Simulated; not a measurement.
# Pt3S4Cs2, PBE: a self-consistent calculation at fixed positions

Program: an electronic-structure code (development build), plane waves with its own PAW datasets. The cell is strained, with displaced atoms. It was generated, and needn't be a real material.

## Input

Lengths are in Å, energies in eV and positions fractional. Keys for the starting density, mixing and convergence are left out.

```yaml
crystal:
  lattice:
    - [-5.676109, 0.002512, 3.364465]
    - [5.595696, -0.008389, 3.227802]
    - [-0.047032, 6.845549, 3.28988]
  atoms:
    - { symbol: Pt, position: [0.01821, 0.00507, 0.994459] }
    - { symbol: S, position: [0.691833, 0.038614, 0.256296] }
    - { symbol: S, position: [0.282403, 0.968697, 0.770101] }
    - { symbol: S, position: [0.924592, 0.275855, 0.782748] }
    - { symbol: S, position: [0.076664, 0.78651, 0.225091] }
    - { symbol: Pt, position: [0.045305, 0.503311, 0.005008] }
    - { symbol: Pt, position: [0.50337, 0.020568, 0.996284] }
    - { symbol: Cs, position: [0.698365, 0.64949, 0.660151] }
    - { symbol: Cs, position: [0.31722, 0.329364, 0.328955] }
kpoints:
  mp_grid: { grid: [4, 4, 3], shift: [0.0, 0.5, 0.5] }
magnetization:
  spin_polarized: false
scf:
  occupations: { method: fermi_dirac }
  lower_state_search: "off"
hamiltonian:
  pseudopotentials: { kind: paw }
  xc: pbe
basis:
  ecutwfc: 420
```

## Result

- Free energy: -52524.0205 eV per cell, -5836.0023 eV per atom (its zero depends on the PAW datasets)
- Energy extrapolated to zero smearing: -52524.0143 eV per cell
- Valence electrons: 96
- k-points at the start of the run: 24
- Spin: not polarised

Electrons near each atom are the smooth valence density's integral over a sphere (radii in Å: Pt 1.40, S 1.32, Cs 1.40). The spheres may overlap, only waves up to 11 Å⁻¹ are summed, and the values aren't ionic charges.

| Atom | Electrons |
|---|---|
| Pt 1 | 17.08 |
| S 2 | 5.17 |
| S 3 | 5.38 |
| S 4 | 5.37 |
| S 5 | 5.48 |
| Pt 6 | 16.76 |
| Pt 7 | 17.00 |
| Cs 8 | 6.70 |
| Cs 9 | 6.69 |

Long-wave Fourier components of the smooth valence density, as the integral over the cell of the density times exp(-iG·r), in electrons:

| h k l | d, Å | Re | Im |
|---|---|---|---|
| 0 0 1 | 6.848 | 43.8 | 0.06 |
| 1 -1 0 | 5.635 | -11.2 | -1.57 |
| 1 0 0 | 5.303 | 15.6 | -5.66 |
| 1 0 1 | 5.301 | 12.9 | -5.78 |
| 0 1 0 | 5.212 | 17.7 | -2.79 |
| 0 1 1 | 5.202 | 16.7 | -3.16 |
| 1 -1 1 | 4.356 | -17.3 | 0.72 |
| 1 -1 -1 | 4.347 | -20.8 | 1.48 |
| 1 0 -1 | 3.577 | 17.4 | -6.07 |
| 1 0 2 | 3.575 | 15.4 | -4.87 |
| 0 1 -1 | 3.551 | 15.4 | -1.34 |
| 0 1 2 | 3.542 | 15.8 | 2.31 |
| 0 0 2 | 3.424 | 20.4 | 1.80 |
| 1 1 1 | 3.295 | 7.31 | 3.07 |

This state isn't known to be the ground state.
